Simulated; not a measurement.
# Pt2ZnHg, r2SCAN: a self-consistent calculation at fixed positions

Program: an electronic-structure code (development build), plane waves with its own PAW datasets. The cell is a known structure type with other elements put in, at an estimated volume, with no exact symmetry. It was generated, and needn't be a real material.

## Input

Lengths are in Å, energies in eV and positions fractional. Keys for the starting density, mixing and convergence are left out.

```yaml
crystal:
  lattice:
    - [2.78075664, 0.09978045, 0.03809055]
    - [0.09978045, 2.80086871, 0.07285138]
    - [0.09509407, 0.18187773, 7.34388176]
  atoms:
    - { symbol: Pt, position: [0.405705, 0.470622, 0.226649] }
    - { symbol: Pt, position: [0.427665, 0.549036, 0.778914] }
    - { symbol: Zn, position: [0.995474, 0.99333, 0.028136] }
    - { symbol: Hg, position: [0.062005, 0.920253, 0.524123] }
kpoints:
  mp_grid: { grid: [6, 6, 3], shift: [0.0, 0.0, 0.0] }
magnetization:
  spin_polarized: false
scf:
  occupations: { method: gaussian, width: 0.0513 }
  lower_state_search: "off"
hamiltonian:
  pseudopotentials: { kind: paw }
  xc: r2scan
basis:
  ecutwfc: 500
```

## Result

- Free energy: -42226.4005 eV per cell, -10556.6001 eV per atom (its zero depends on the PAW datasets)
- Energy extrapolated to zero smearing: -42226.3997 eV per cell
- Valence electrons: 68
- k-points at the start of the run: 56
- Spin: not polarised

Electrons near each atom are the smooth valence density's integral over a sphere (radii in Å: Pt 1.40, Zn 1.40, Hg 1.40). The spheres may overlap, only waves up to 11 Å⁻¹ are summed, and the values aren't ionic charges.

| Atom | Electrons |
|---|---|
| Pt 1 | 17.37 |
| Pt 2 | 17.38 |
| Zn 3 | 12.08 |
| Hg 4 | 19.11 |

Long-wave Fourier components of the smooth valence density, as its integral over the cell times exp(-iG·r), in electrons:

| h k l | d, Å | Re | Im |
|---|---|---|---|
| 0 0 1 | 7.335 | -1.70 | 0.70 |
| 0 0 2 | 3.667 | -1.67 | -6.71 |
| 0 1 0 | 2.793 | -1.26 | 7.23 |
| 1 0 0 | 2.775 | 1.46 | -14.3 |
| 0 1 1 | 2.654 | -10.4 | -4.27 |
| 1 0 1 | 2.616 | -5.54 | 2.37 |
| 1 0 -1 | 2.575 | -4.48 | 3.20 |
| 0 1 -1 | 2.568 | 0.46 | -4.95 |
| 0 0 3 | 2.445 | -11.0 | 1.10 |
| 0 1 2 | 2.277 | 29.0 | -1.58 |
| 1 0 2 | 2.239 | 26.1 | -1.44 |
| 1 0 -2 | 2.188 | 27.3 | 9.36 |
| 0 1 -2 | 2.171 | 27.0 | 8.54 |
| 1 1 0 | 2.042 | 25.8 | 6.97 |

This state isn't known to be the ground state.
